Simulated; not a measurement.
# Li2AgIn, r2SCAN: a self-consistent calculation at fixed positions

Program: an electronic-structure code (development build), plane waves with its own PAW datasets. The cell is disordered. It was generated, and needn't be a real material.

## Input

Lengths are in Å, energies in eV and positions fractional. Keys for the starting density, mixing and convergence are left out.

```yaml
crystal:
  lattice:
    - [4.743256, -1.201964, 0.220903]
    - [-0.468072, 5.08676, 0.249911]
    - [0.557471, 0.545142, 3.471812]
  atoms:
    - { symbol: Li, position: [0.257183, 0.531041, 0.030149] }
    - { symbol: Ag, position: [0.721021, 0.788626, 0.35597] }
    - { symbol: In, position: [0.69019, 0.302433, 0.926517] }
    - { symbol: Li, position: [0.234114, 0.05141, 0.592524] }
kpoints:
  mp_grid: { grid: [4, 4, 5], shift: [0.5, 0.0, 0.5] }
magnetization:
  spin_polarized: false
scf:
  occupations: { method: fermi_dirac, width: 0.0148 }
  lower_state_search: "off"
hamiltonian:
  pseudopotentials: { kind: paw }
  xc: r2scan
basis:
  ecutwfc: 500
```

## Result

- Free energy: -13626.3261 eV per cell, -3406.5815 eV per atom (its zero depends on the PAW datasets)
- Energy extrapolated to zero smearing: -13626.3253 eV per cell
- Valence electrons: 38
- k-points at the start of the run: 40
- Spin: not polarised

Electrons near each atom are the smooth valence density's integral over a sphere (radii in Å: Li 1.40, Ag 1.40, In 1.40). The spheres may overlap, only waves up to 11 Å⁻¹ are summed, and the values aren't ionic charges.

| Atom | Electrons |
|---|---|
| Li 1 | 2.63 |
| Ag 2 | 18.01 |
| In 3 | 11.46 |
| Li 4 | 2.60 |

Long-wave Fourier components of the smooth valence density, as the integral over the cell of the density times exp(-iG·r), in electrons:

| h k l | d, Å | Re | Im |
|---|---|---|---|
| 0 1 0 | 4.667 | 0.47 | 5.53 |
| 1 0 0 | 4.492 | -6.38 | 20.2 |
| 1 -1 0 | 4.079 | 7.15 | 0.27 |
| 0 0 1 | 3.397 | -0.66 | -6.36 |
| 0 1 1 | 3.157 | 6.23 | -16.1 |
| 1 0 1 | 3.083 | 6.07 | -0.98 |
| 1 1 0 | 2.764 | -4.90 | 1.04 |
| 1 -1 -1 | 2.621 | -18.4 | 6.06 |
| 1 -1 1 | 2.600 | -4.91 | -13.5 |
| 1 1 1 | 2.546 | 14.7 | 14.0 |
| 1 -2 0 | 2.481 | 13.6 | -14.3 |
| 0 1 -1 | 2.463 | -17.3 | -9.13 |
| 1 0 -1 | 2.445 | -7.27 | -2.21 |
| 2 -1 0 | 2.401 | -0.49 | 5.10 |

This state isn't known to be the ground state.
